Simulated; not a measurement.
# RbBi2O4Pb, r2SCAN: a self-consistent calculation at fixed positions

Program: an electronic-structure code (development build), plane waves with its own PAW datasets. The cell is a known structure type with other elements put in, then strained and with its atoms displaced. It was generated, and needn't be a real material.

## Input

Lengths are in Å, energies in eV and positions fractional. Keys for the starting density, mixing and convergence are left out.

```yaml
crystal:
  lattice:
    - [3.971975, -0.016927, -0.003058]
    - [-0.016927, 4.041626, -0.001813]
    - [-0.007461, -0.004424, 9.764398]
  atoms:
    - { symbol: Rb, position: [0.981821, 0.982039, 0.01949] }
    - { symbol: Bi, position: [0.493012, 0.496895, 0.748031] }
    - { symbol: Bi, position: [0.505084, 0.466678, 0.246975] }
    - { symbol: O, position: [0.48385, 0.005113, 0.843488] }
    - { symbol: O, position: [0.99184, 0.520535, 0.851441] }
    - { symbol: O, position: [0.555833, 0.039549, 0.155565] }
    - { symbol: O, position: [0.98843, 0.454874, 0.150597] }
    - { symbol: Pb, position: [0.000551, 0.994393, 0.486858] }
kpoints:
  mp_grid: { grid: [5, 5, 2], shift: [0.0, 0.5, 0.5] }
magnetization:
  spin_polarized: false
scf:
  occupations: { method: cold, width: 0.0154 }
  lower_state_search: "off"
hamiltonian:
  pseudopotentials: { kind: paw }
  xc: r2scan
basis:
  ecutwfc: 500
```

## Result

- Free energy: -42287.7400 eV per cell, -5285.9675 eV per atom (its zero depends on the PAW datasets)
- Energy extrapolated to zero smearing: -42287.7397 eV per cell
- Valence electrons: 77
- k-points at the start of the run: 25
- Spin: not polarised

Electrons near each atom are the smooth valence density's integral over a sphere (radii in Å: Rb 1.40, Bi 1.40, O 0.95, Pb 1.40). The spheres may overlap, only waves up to 11 Å⁻¹ are summed, and the values aren't ionic charges.

| Atom | Electrons |
|---|---|
| Rb 1 | 7.82 |
| Bi 2 | 12.73 |
| Bi 3 | 12.95 |
| O 4 | 5.59 |
| O 5 | 5.58 |
| O 6 | 5.73 |
| O 7 | 5.66 |
| Pb 8 | 11.82 |

Long-wave Fourier components of the smooth valence density, as its integral over the cell times exp(-iG·r), in electrons:

| h k l | d, Å | Re | Im |
|---|---|---|---|
| 0 0 1 | 9.764 | 9.00 | -2.08 |
| 0 0 2 | 4.882 | -13.1 | -0.47 |
| 0 1 0 | 4.042 | -4.52 | -3.50 |
| 1 0 0 | 3.972 | -4.43 | 2.35 |
| 0 1 -1 | 3.736 | 0.61 | 0.53 |
| 0 1 1 | 3.733 | -7.84 | -2.49 |
| 1 0 -1 | 3.681 | -5.54 | 3.30 |
| 1 0 1 | 3.677 | -0.13 | 0.04 |
| 0 0 3 | 3.255 | -21.8 | -3.58 |
| 0 1 -2 | 3.115 | 29.9 | 2.62 |
| 0 1 2 | 3.112 | 24.5 | 3.94 |
| 1 0 -2 | 3.083 | 26.4 | -0.61 |
| 1 0 2 | 3.079 | 30.5 | 0.52 |
| 1 -1 0 | 2.845 | 8.22 | -1.85 |

This state isn't known to be the ground state.
